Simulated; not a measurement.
# Zn2Sc4S8, PBE: a self-consistent calculation at fixed positions

Program: an electronic-structure code (development build), plane waves with its own PAW datasets. The cell is a known structure type with other elements put in, then strained and with its atoms displaced. It was generated, and needn't be a real material.

## Input

Lengths are in Å, energies in eV and positions fractional. Keys for the starting density, mixing and convergence are left out.

```yaml
crystal:
  lattice:
    - [0.032026, 4.966624, 5.166501]
    - [5.008769, -0.010589, 5.209117]
    - [5.030282, 5.030753, -0.032103]
  atoms:
    - { symbol: Zn, position: [0.994065, 0.01568, 0.995509] }
    - { symbol: Zn, position: [0.243374, 0.245521, 0.245528] }
    - { symbol: Sc, position: [0.643674, 0.622726, 0.633025] }
    - { symbol: Sc, position: [0.149187, 0.620432, 0.58317] }
    - { symbol: Sc, position: [0.609552, 0.643264, 0.122476] }
    - { symbol: Sc, position: [0.628372, 0.10034, 0.641018] }
    - { symbol: S, position: [0.371246, 0.425626, 0.334517] }
    - { symbol: S, position: [0.395538, 0.86933, 0.888049] }
    - { symbol: S, position: [0.392078, 0.385426, 0.841306] }
    - { symbol: S, position: [0.860691, 0.399439, 0.868385] }
    - { symbol: S, position: [0.849459, 0.38871, 0.373783] }
    - { symbol: S, position: [0.877661, 0.870108, 0.852543] }
    - { symbol: S, position: [0.375678, 0.842783, 0.376828] }
    - { symbol: S, position: [0.904867, 0.823468, 0.41784] }
kpoints:
  mp_grid: { grid: [3, 3, 3], shift: [0.0, 0.0, 0.0] }
magnetization:
  spin_polarized: false
scf:
  occupations: { method: fermi_dirac }
  lower_state_search: "off"
hamiltonian:
  pseudopotentials: { kind: paw }
  xc: pbe
basis:
  ecutwfc: 420
```

## Result

- Free energy: -22415.7353 eV per cell, -1601.1240 eV per atom (its zero depends on the PAW datasets)
- Energy extrapolated to zero smearing: -22415.7320 eV per cell
- Valence electrons: 116
- k-points at the start of the run: 14
- Spin: not polarised

Electrons near each atom are the smooth valence density's integral over a sphere (radii in Å: Zn 1.40, Sc 1.40, S 1.32). The spheres may overlap, only waves up to 11 Å⁻¹ are summed, and the values aren't ionic charges.

| Atom | Electrons |
|---|---|
| Zn 1 | 11.34 |
| Zn 2 | 11.38 |
| Sc 3 | 9.94 |
| Sc 4 | 10.42 |
| Sc 5 | 10.19 |
| Sc 6 | 9.86 |
| S 7 | 5.60 |
| S 8 | 5.64 |
| S 9 | 5.50 |
| S 10 | 5.60 |
| S 11 | 5.51 |
| S 12 | 5.53 |
| S 13 | 5.62 |
| S 14 | 5.75 |

Long-wave Fourier components of the smooth valence density, as its integral over the cell times exp(-iG·r), in electrons:

| h k l | d, Å | Re | Im |
|---|---|---|---|
| 0 0 1 | 5.897 | -3.39 | 3.03 |
| 0 1 0 | 5.862 | -4.95 | 6.91 |
| 1 1 1 | 5.849 | -4.24 | -7.67 |
| 1 0 0 | 5.798 | -3.51 | 2.81 |
| 1 1 0 | 5.203 | 0.86 | -1.60 |
| 1 0 1 | 5.003 | -8.59 | 0.53 |
| 0 1 1 | 5.003 | 3.94 | -0.92 |
| 0 1 -1 | 3.633 | 18.6 | -6.65 |
| 1 2 1 | 3.611 | 18.7 | -0.08 |
| 1 0 -1 | 3.603 | 18.8 | 1.98 |
| 2 1 1 | 3.580 | 18.3 | 3.50 |
| 1 1 2 | 3.557 | 18.0 | 3.72 |
| 1 -1 0 | 3.519 | 17.6 | 3.29 |
| 1 1 -1 | 3.129 | 17.4 | -18.5 |

This state isn't known to be the ground state.
